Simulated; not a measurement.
# Ca4FGa2, PBE: a self-consistent calculation at fixed positions

Program: an electronic-structure code (development build), plane waves with its own PAW datasets. The cell is a known structure type with other elements put in, at an estimated volume. It was generated, and needn't be a real material.

## Input

Lengths are in Å, energies in eV and positions fractional. Keys for the starting density, mixing and convergence are left out.

```yaml
crystal:
  lattice:
    - [0.0, 4.517359, 0.0]
    - [4.517359, 0.0, 0.0]
    - [2.258679, 2.258679, -7.892097]
  atoms:
    - { symbol: Ca, position: [0.5, 0.0, 0.0] }
    - { symbol: Ca, position: [0.0, 0.5, 0.0] }
    - { symbol: Ca, position: [0.3332, 0.3332, 0.3336] }
    - { symbol: Ca, position: [0.6668, 0.6668, 0.6664] }
    - { symbol: F, position: [0.5, 0.5, 0.0] }
    - { symbol: Ga, position: [0.1387, 0.1387, 0.7226] }
    - { symbol: Ga, position: [0.8613, 0.8613, 0.2774] }
kpoints:
  mp_grid: { grid: [4, 4, 3], shift: [0.5, 0.5, 0.0] }
magnetization:
  spin_polarized: false
scf:
  occupations: { method: fermi_dirac }
  lower_state_search: "off"
hamiltonian:
  pseudopotentials: { kind: paw }
  xc: pbe
basis:
  ecutwfc: 420
```

## Result

- Free energy: -15645.2320 eV per cell, -2235.0331 eV per atom (its zero depends on the PAW datasets)
- Energy extrapolated to zero smearing: -15645.0841 eV per cell
- Valence electrons: 73
- k-points at the start of the run: 16
- Spin: not polarised

Electrons near each atom are the smooth valence density's integral over a sphere (radii in Å: Ca 1.40, F 0.96, Ga 1.40). The spheres may overlap, only waves up to 11 Å⁻¹ are summed, and the values aren't ionic charges.

| Atom | Electrons |
|---|---|
| Ca 1 | 8.71 |
| Ca 2 | 8.71 |
| Ca 3 | 8.43 |
| Ca 4 | 8.43 |
| F 5 | 6.77 |
| Ga 6 | 11.95 |
| Ga 7 | 11.95 |

Long-wave Fourier components of the smooth valence density, as its integral over the cell times exp(-iG·r), in electrons:

| h k l | d, Å | Re | Im |
|---|---|---|---|
| 0 0 1 | 7.892 | 11.4 | 0.00 |
| 0 1 0 | 4.343 | 0.70 | 0.00 |
| 0 1 1 | 4.343 | 0.70 | 0.00 |
| 1 0 0 | 4.343 | 0.70 | 0.00 |
| 1 0 1 | 4.343 | 0.70 | 0.00 |
| 0 0 2 | 3.946 | -6.83 | 0.00 |
| 0 1 2 | 3.427 | -10.1 | 0.00 |
| 0 1 -1 | 3.427 | -10.1 | 0.00 |
| 1 0 2 | 3.427 | -10.1 | 0.00 |
| 1 0 -1 | 3.427 | -10.1 | 0.00 |
| 1 1 1 | 3.194 | 24.1 | 0.00 |
| 1 -1 0 | 3.194 | 24.1 | 0.00 |
| 1 1 0 | 2.961 | -14.3 | 0.00 |
| 1 1 2 | 2.961 | -14.3 | 0.00 |

This state isn't known to be the ground state.
